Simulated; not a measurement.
# Pt3Y, PBEsol: a self-consistent calculation at fixed positions

Program: an electronic-structure code (development build), plane waves with its own PAW datasets. The cell is a known structure type with other elements put in, then strained and with its atoms displaced. It was generated, and needn't be a real material.

## Input

Lengths are in Å, energies in eV and positions fractional. Keys for the starting density, mixing and convergence are left out.

```yaml
crystal:
  lattice:
    - [4.166796, -0.010352, -0.067908]
    - [-0.010352, 4.125442, 0.069153]
    - [-0.067908, 0.069153, 4.258984]
  atoms:
    - { symbol: Pt, position: [0.984225, 0.545829, 0.509312] }
    - { symbol: Pt, position: [0.456412, 0.0126, 0.475246] }
    - { symbol: Pt, position: [0.485566, 0.437342, 0.977229] }
    - { symbol: "Y", position: [0.013595, 0.037944, 0.001547] }
kpoints:
  mp_grid: { grid: [4, 5, 4], shift: [0.0, 0.0, 0.0] }
magnetization:
  spin_polarized: false
scf:
  occupations: { method: fermi_dirac, width: 0.0393 }
  lower_state_search: "off"
hamiltonian:
  pseudopotentials: { kind: paw }
  xc: pbesol
basis:
  ecutwfc: 420
```

## Result

- Free energy: -40949.3680 eV per cell, -10237.3420 eV per atom (its zero depends on the PAW datasets)
- Energy extrapolated to zero smearing: -40949.3596 eV per cell
- Valence electrons: 65
- k-points at the start of the run: 42
- Spin: not polarised

Electrons near each atom are the smooth valence density's integral over a sphere (radii in Å: Pt 1.40, Y 1.40). The spheres may overlap, only waves up to 11 Å⁻¹ are summed, and the values aren't ionic charges.

| Atom | Electrons |
|---|---|
| Pt 1 | 16.91 |
| Pt 2 | 16.96 |
| Pt 3 | 17.01 |
| Y 4 | 9.18 |

Long-wave Fourier components of the smooth valence density, as its integral over the cell times exp(-iG·r), in electrons:

| h k l | d, Å | Re | Im |
|---|---|---|---|
| 0 0 1 | 4.256 | -6.51 | 0.55 |
| 1 0 0 | 4.165 | -6.04 | -4.24 |
| 0 1 0 | 4.124 | -5.13 | -4.16 |
| 1 0 -1 | 3.026 | -5.59 | -0.28 |
| 0 1 1 | 3.011 | -4.83 | -11.5 |
| 1 -1 0 | 2.937 | -4.58 | -10.1 |
| 1 0 1 | 2.930 | -6.23 | 1.05 |
| 1 1 0 | 2.924 | -6.59 | 3.25 |
| 0 1 -1 | 2.914 | -5.26 | -3.76 |
| 1 -1 -1 | 2.471 | 28.4 | 2.37 |
| 1 1 1 | 2.411 | 26.7 | 4.55 |
| 1 1 -1 | 2.409 | 28.5 | 0.89 |
| 1 -1 1 | 2.367 | 26.9 | 5.90 |
| 0 0 2 | 2.128 | 23.7 | 3.30 |

This state isn't known to be the ground state.
